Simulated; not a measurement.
# Nb2S2C, a composed functional: a self-consistent calculation at fixed positions

Program: an electronic-structure code (development build), plane waves with its own PAW datasets. The cell matches entry 1532143 of the Crystallography Open Database, at 0.978 times its volume per atom.

## Input

Lengths are in Å, energies in eV and positions fractional. Keys for the starting density, mixing and convergence are left out.

```yaml
crystal:
  lattice:
    - [1.624618, 2.813914, 0.0]
    - [-1.624618, 2.813914, 0.0]
    - [0.0, -1.875943, 8.424128]
  atoms:
    - { symbol: Nb, position: [0.374, 0.374, 0.122], spin: 1.0 }
    - { symbol: Nb, position: [0.626, 0.626, 0.878], spin: 1.0 }
    - { symbol: S, position: [0.23, 0.23, 0.69] }
    - { symbol: S, position: [0.77, 0.77, 0.31] }
    - { symbol: C, position: [0.0, 0.0, 0.0] }
kpoints:
  mp_grid: { grid: [6, 6, 2], shift: [0, 0, 0] }
magnetization:
  spin_polarized: true
scf:
  occupations: { method: cold, width: 0.1039 }
hamiltonian:
  pseudopotentials: { kind: paw }
  xc:
    exchange: pbe
    correlation: pbe
    exx: { coeff: 0.211, omega: 0.193 }
basis:
  ecutwfc: 420
```

## Result

- Free energy: -11167.9077 eV per cell, -2233.5815 eV per atom (its zero depends on the PAW datasets)
- Energy extrapolated to zero smearing: -11167.9081 eV per cell
- Valence electrons: 42
- k-points at the start of the run: 26
- Spin: collinear
- Total spin moment of the cell: about -0.2 μB

Electrons near each atom are the smooth valence density's integral over a sphere (radii in Å: Nb 1.40, S 1.32, C 1.06). The spheres may overlap, only waves up to 11 Å⁻¹ are summed, and the values aren't ionic charges. The spin moments are the program's own, from other spheres that don't overlap.

| Atom | Electrons | Spin moment, μB |
|---|---|---|
| Nb 1 | 11.93 | -0.04 |
| Nb 2 | 11.93 | -0.04 |
| S 3 | 5.47 | -0.01 |
| S 4 | 5.47 | -0.01 |
| C 5 | 4.27 | 0.01 |

Long-wave Fourier components of the smooth valence density, as its integral over the cell times exp(-iG·r), in electrons:

| h k l | d, Å | Re | Im |
|---|---|---|---|
| 0 0 1 | 8.424 | 16.7 | 0.00 |
| 0 0 2 | 4.212 | -1.91 | 0.00 |
| 0 0 3 | 2.808 | -1.91 | 0.00 |
| 0 1 0 | 2.797 | -5.95 | 0.00 |
| 1 0 0 | 2.797 | -5.95 | 0.00 |
| 1 1 -1 | 2.797 | -5.95 | 0.00 |
| 1 1 0 | 2.747 | -2.30 | 0.00 |
| 0 1 -1 | 2.747 | -2.30 | 0.00 |
| 1 0 -1 | 2.747 | -2.30 | 0.00 |
| 1 1 -2 | 2.571 | -5.73 | 0.00 |
| 0 1 1 | 2.571 | -5.73 | 0.00 |
| 1 0 1 | 2.571 | -5.73 | 0.00 |
| 0 1 -2 | 2.459 | 11.0 | 0.00 |
| 1 0 -2 | 2.459 | 11.0 | 0.00 |

This state isn't known to be the ground state.
